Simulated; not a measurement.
# BaCo2As2O8, r2SCAN: a self-consistent calculation at fixed positions

Program: an electronic-structure code (development build), plane waves with its own PAW datasets. The cell is disordered. It was generated, and needn't be a real material.

## Input

Lengths are in Å, energies in eV and positions fractional. Keys for the starting density, mixing and convergence are left out.

```yaml
crystal:
  lattice:
    - [6.757942, -0.979551, -1.039506]
    - [0.531041, 4.597093, -0.266948]
    - [0.318128, -0.262636, 6.09116]
  atoms:
    - { symbol: Ba, position: [0.283458, 0.349736, 0.843973] }
    - { symbol: Co, position: [0.724206, 0.240668, 0.113948] }
    - { symbol: Co, position: [0.143138, 0.784293, 0.461284] }
    - { symbol: As, position: [0.760648, 0.750281, 0.372537] }
    - { symbol: As, position: [0.42198, 0.91055, 0.213592] }
    - { symbol: O, position: [0.293862, 0.347892, 0.338491] }
    - { symbol: O, position: [0.640388, 0.168268, 0.544064] }
    - { symbol: O, position: [0.727106, 0.53709, 0.797521] }
    - { symbol: O, position: [0.746445, 0.949588, 0.78282] }
    - { symbol: O, position: [0.889586, 0.357872, 0.533121] }
    - { symbol: O, position: [0.031962, 0.191691, 0.297853] }
    - { symbol: O, position: [0.913408, 0.834639, 0.036752] }
    - { symbol: O, position: [0.521386, 0.77039, 0.60878] }
kpoints:
  mp_grid: { grid: [3, 4, 3], shift: [0.0, 0.0, 0.5] }
magnetization:
  spin_polarized: false
scf:
  occupations: { method: gaussian, width: 0.2539 }
  lower_state_search: "off"
hamiltonian:
  pseudopotentials: { kind: paw }
  xc: r2scan
basis:
  ecutwfc: 500
```

## Result

- Free energy: -30473.2405 eV per cell, -2344.0954 eV per atom (its zero depends on the PAW datasets)
- Energy extrapolated to zero smearing: -30473.0424 eV per cell
- Valence electrons: 122
- k-points at the start of the run: 19
- Spin: not polarised

Electrons near each atom are the smooth valence density's integral over a sphere (radii in Å: Ba 1.40, Co 1.39, As 1.40, O 0.95). The spheres may overlap, only waves up to 11 Å⁻¹ are summed, and the values aren't ionic charges.

| Atom | Electrons |
|---|---|
| Ba 1 | 7.28 |
| Co 2 | 16.01 |
| Co 3 | 16.00 |
| As 4 | 13.71 |
| As 5 | 13.78 |
| O 6 | 5.37 |
| O 7 | 5.32 |
| O 8 | 5.26 |
| O 9 | 5.26 |
| O 10 | 5.32 |
| O 11 | 5.30 |
| O 12 | 5.32 |
| O 13 | 5.36 |

Long-wave Fourier components of the smooth valence density, as its integral over the cell times exp(-iG·r), in electrons:

| h k l | d, Å | Re | Im |
|---|---|---|---|
| 1 0 0 | 6.874 | -2.41 | 19.2 |
| 0 0 1 | 6.050 | -17.0 | -24.8 |
| 1 0 -1 | 4.773 | -5.41 | 10.3 |
| 0 1 0 | 4.613 | 12.2 | 8.46 |
| 1 0 1 | 4.341 | -10.0 | 9.10 |
| 1 -1 0 | 3.883 | -12.9 | -1.63 |
| 0 1 -1 | 3.852 | 0.52 | -7.41 |
| 1 1 0 | 3.780 | 2.06 | 2.25 |
| 0 1 1 | 3.509 | 2.25 | -30.9 |
| 2 0 0 | 3.437 | -26.0 | -2.97 |
| 1 1 -1 | 3.414 | 7.97 | 4.25 |
| 1 -1 1 | 3.309 | -2.13 | 12.3 |
| 1 -1 -1 | 3.228 | 3.78 | -7.66 |
| 2 0 -1 | 3.119 | -8.36 | 13.3 |

This state isn't known to be the ground state.
